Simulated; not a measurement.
# TmPd2Si2, PBE: a self-consistent calculation at fixed positions

Program: an electronic-structure code (development build), plane waves with its own PAW datasets. The cell is a slab in vacuum. It was generated, and needn't be a real material.

## Input

Lengths are in Å, energies in eV and positions fractional. Keys for the starting density, mixing and convergence are left out.

```yaml
crystal:
  lattice:
    - [4.205435, 0.0, 0.0]
    - [0.134161, 4.262596, 0.0]
    - [0.0, 0.0, 15.250557]
  atoms:
    - { symbol: Tm, position: [0.419964, 0.438305, 0.279953] }
    - { symbol: Pd, position: [0.929507, 0.441685, 0.123264] }
    - { symbol: Pd, position: [0.431879, 0.946393, 0.11985] }
    - { symbol: Si, position: [0.442557, 0.431514, 0.035726] }
    - { symbol: Si, position: [0.937966, 0.942275, 0.199927] }
kpoints:
  mp_grid: { grid: [4, 4, 1], shift: [0.0, 0.5, 0.0] }
magnetization:
  spin_polarized: false
scf:
  occupations: { method: fermi_dirac }
  lower_state_search: "off"
hamiltonian:
  pseudopotentials: { kind: paw }
  xc: pbe
basis:
  ecutwfc: 420
```

## Result

- Free energy: -28129.6910 eV per cell, -5625.9382 eV per atom (its zero depends on the PAW datasets)
- Energy extrapolated to zero smearing: -28129.4459 eV per cell
- Valence electrons: 67
- k-points at the start of the run: 8
- Spin: not polarised

Electrons near each atom are the smooth valence density's integral over a sphere (radii in Å: Tm 1.40, Pd 1.40, Si 1.40). The spheres may overlap, only waves up to 11 Å⁻¹ are summed, and the values aren't ionic charges.

| Atom | Electrons |
|---|---|
| Tm 1 | 20.81 |
| Pd 2 | 17.48 |
| Pd 3 | 17.46 |
| Si 4 | 3.18 |
| Si 5 | 3.53 |

Long-wave Fourier components of the smooth valence density, as its integral over the cell times exp(-iG·r), in electrons:

| h k l | d, Å | Re | Im |
|---|---|---|---|
| 0 0 1 | 15.251 | 26.3 | -51.0 |
| 0 0 2 | 7.625 | -18.2 | -29.0 |
| 0 0 3 | 5.083 | -9.90 | -6.26 |
| 0 1 0 | 4.263 | -16.7 | -7.44 |
| 1 0 0 | 4.203 | -16.0 | -8.53 |
| 0 1 1 | 4.105 | -4.35 | 15.7 |
| 0 1 -1 | 4.105 | 8.86 | -14.8 |
| 1 0 1 | 4.052 | -6.31 | 15.3 |
| 1 0 -1 | 4.052 | 9.24 | -12.8 |
| 0 0 4 | 3.813 | -12.2 | -14.1 |
| 0 1 2 | 3.721 | 15.1 | -0.97 |
| 0 1 -2 | 3.721 | 11.0 | 11.5 |
| 1 0 2 | 3.681 | 14.4 | 0.92 |
| 1 0 -2 | 3.681 | 7.75 | 12.2 |

This state isn't known to be the ground state.
